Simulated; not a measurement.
# Lu2I2O2, a composed functional: a self-consistent calculation at fixed positions

Program: an electronic-structure code (development build), plane waves with its own PAW datasets. The cell is strained, with displaced atoms. It was generated, and needn't be a real material.

## Input

Lengths are in Å, energies in eV and positions fractional. Keys for the starting density, mixing and convergence are left out.

```yaml
crystal:
  lattice:
    - [3.80436, 0.077264, -0.018692]
    - [0.077264, 4.090563, 0.11381]
    - [-0.044516, 0.271038, 8.969145]
  atoms:
    - { symbol: Lu, position: [0.758576, 0.757089, 0.375207] }
    - { symbol: Lu, position: [0.254014, 0.239567, 0.628302] }
    - { symbol: I, position: [0.239083, 0.246864, 0.180456] }
    - { symbol: I, position: [0.744132, 0.760218, 0.817273] }
    - { symbol: O, position: [0.707736, 0.267262, 0.497132] }
    - { symbol: O, position: [0.253841, 0.761602, 0.51258] }
kpoints:
  mp_grid: { grid: [5, 5, 2], shift: [0.5, 0.0, 0.0] }
magnetization:
  spin_polarized: false
scf:
  occupations: { method: fermi_dirac }
  lower_state_search: "off"
hamiltonian:
  pseudopotentials: { kind: paw }
  xc: { exchange: pbe, correlation: vwn5 }
basis:
  ecutwfc: 420
```

## Result

- Free energy: -45942.0320 eV per cell, -7657.0053 eV per atom (its zero depends on the PAW datasets)
- Energy extrapolated to zero smearing: -45942.0320 eV per cell
- Valence electrons: 96
- k-points at the start of the run: 26
- Spin: not polarised

Electrons near each atom are the smooth valence density's integral over a sphere (radii in Å: Lu 1.40, I 1.40, O 0.95). The spheres may overlap, only waves up to 11 Å⁻¹ are summed, and the values aren't ionic charges.

| Atom | Electrons |
|---|---|
| Lu 1 | 22.86 |
| Lu 2 | 22.95 |
| I 3 | 15.21 |
| I 4 | 15.23 |
| O 5 | 5.78 |
| O 6 | 5.76 |

Long-wave Fourier components of the smooth valence density, as its integral over the cell times exp(-iG·r), in electrons:

| h k l | d, Å | Re | Im |
|---|---|---|---|
| 0 0 1 | 8.958 | -31.5 | 0.83 |
| 0 0 2 | 4.479 | -7.16 | -0.90 |
| 0 1 0 | 4.083 | 3.11 | 0.01 |
| 1 0 0 | 3.802 | -0.54 | -0.19 |
| 0 1 1 | 3.800 | 3.99 | 0.37 |
| 0 1 -1 | 3.636 | -5.84 | -1.28 |
| 1 0 -1 | 3.514 | -4.87 | 1.90 |
| 1 0 1 | 3.485 | 7.31 | -2.37 |
| 0 1 2 | 3.109 | -50.8 | 0.44 |
| 0 0 3 | 2.986 | -3.37 | -0.40 |
| 0 1 -2 | 2.933 | 47.3 | 0.60 |
| 1 0 -2 | 2.915 | 48.2 | -0.08 |
| 1 0 2 | 2.882 | -50.7 | 0.93 |
| 1 1 0 | 2.839 | -43.6 | 0.64 |

This state isn't known to be the ground state.
